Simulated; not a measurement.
# Mg6Pt2, PBE: a self-consistent calculation at fixed positions

Program: an electronic-structure code (development build), plane waves with its own PAW datasets. The cell is strained, with displaced atoms. It was generated, and needn't be a real material.

## Input

Lengths are in Å, energies in eV and positions fractional. Keys for the starting density, mixing and convergence are left out.

```yaml
crystal:
  lattice:
    - [4.453509, 0.008206, 0.018528]
    - [-2.219647, 3.818509, -0.105133]
    - [0.033689, -0.201277, 8.213866]
  atoms:
    - { symbol: Mg, position: [0.003657, 0.942306, 0.252999] }
    - { symbol: Mg, position: [0.956815, 0.944691, 0.746033] }
    - { symbol: Pt, position: [0.379876, 0.722947, 0.265388] }
    - { symbol: Pt, position: [0.693519, 0.368016, 0.761975] }
    - { symbol: Mg, position: [0.391586, 0.706165, 0.571038] }
    - { symbol: Mg, position: [0.713583, 0.407549, 0.076055] }
    - { symbol: Mg, position: [0.340915, 0.655655, 0.904086] }
    - { symbol: Mg, position: [0.694618, 0.310233, 0.40851] }
kpoints:
  mp_grid: { grid: [5, 5, 3], shift: [0.0, 0.5, 0.0] }
magnetization:
  spin_polarized: false
scf:
  occupations: { method: fermi_dirac }
  lower_state_search: "off"
hamiltonian:
  pseudopotentials: { kind: paw }
  xc: pbe
basis:
  ecutwfc: 420
```

## Result

- Free energy: -36590.9126 eV per cell, -4573.8641 eV per atom (its zero depends on the PAW datasets)
- Energy extrapolated to zero smearing: -36590.8562 eV per cell
- Valence electrons: 96
- k-points at the start of the run: 38
- Spin: not polarised

Electrons near each atom are the smooth valence density's integral over a sphere (radii in Å: Mg 1.40, Pt 1.40). The spheres may overlap, only waves up to 11 Å⁻¹ are summed, and the values aren't ionic charges.

| Atom | Electrons |
|---|---|
| Mg 1 | 9.53 |
| Mg 2 | 9.57 |
| Pt 3 | 17.22 |
| Pt 4 | 17.20 |
| Mg 5 | 9.22 |
| Mg 6 | 9.19 |
| Mg 7 | 9.17 |
| Mg 8 | 9.24 |

Long-wave Fourier components of the smooth valence density, as its integral over the cell times exp(-iG·r), in electrons:

| h k l | d, Å | Re | Im |
|---|---|---|---|
| 0 0 1 | 8.206 | -1.05 | -0.02 |
| 0 0 2 | 4.103 | -27.3 | 6.69 |
| 1 0 0 | 3.854 | -13.6 | 8.81 |
| 1 -1 0 | 3.841 | -13.0 | -2.49 |
| 0 1 0 | 3.819 | -12.4 | 11.3 |
| 0 1 -1 | 3.530 | -14.7 | 4.00 |
| 1 -1 1 | 3.522 | 8.68 | -1.38 |
| 1 0 -1 | 3.512 | 12.2 | -0.48 |
| 1 0 1 | 3.465 | -6.36 | 3.03 |
| 1 -1 -1 | 3.436 | -3.24 | -7.41 |
| 0 1 1 | 3.399 | 2.94 | -6.18 |
| 0 1 -2 | 2.867 | -13.2 | -4.73 |
| 1 -1 2 | 2.850 | -11.6 | -0.71 |
| 1 0 -2 | 2.834 | -10.9 | -0.37 |

This state isn't known to be the ground state.
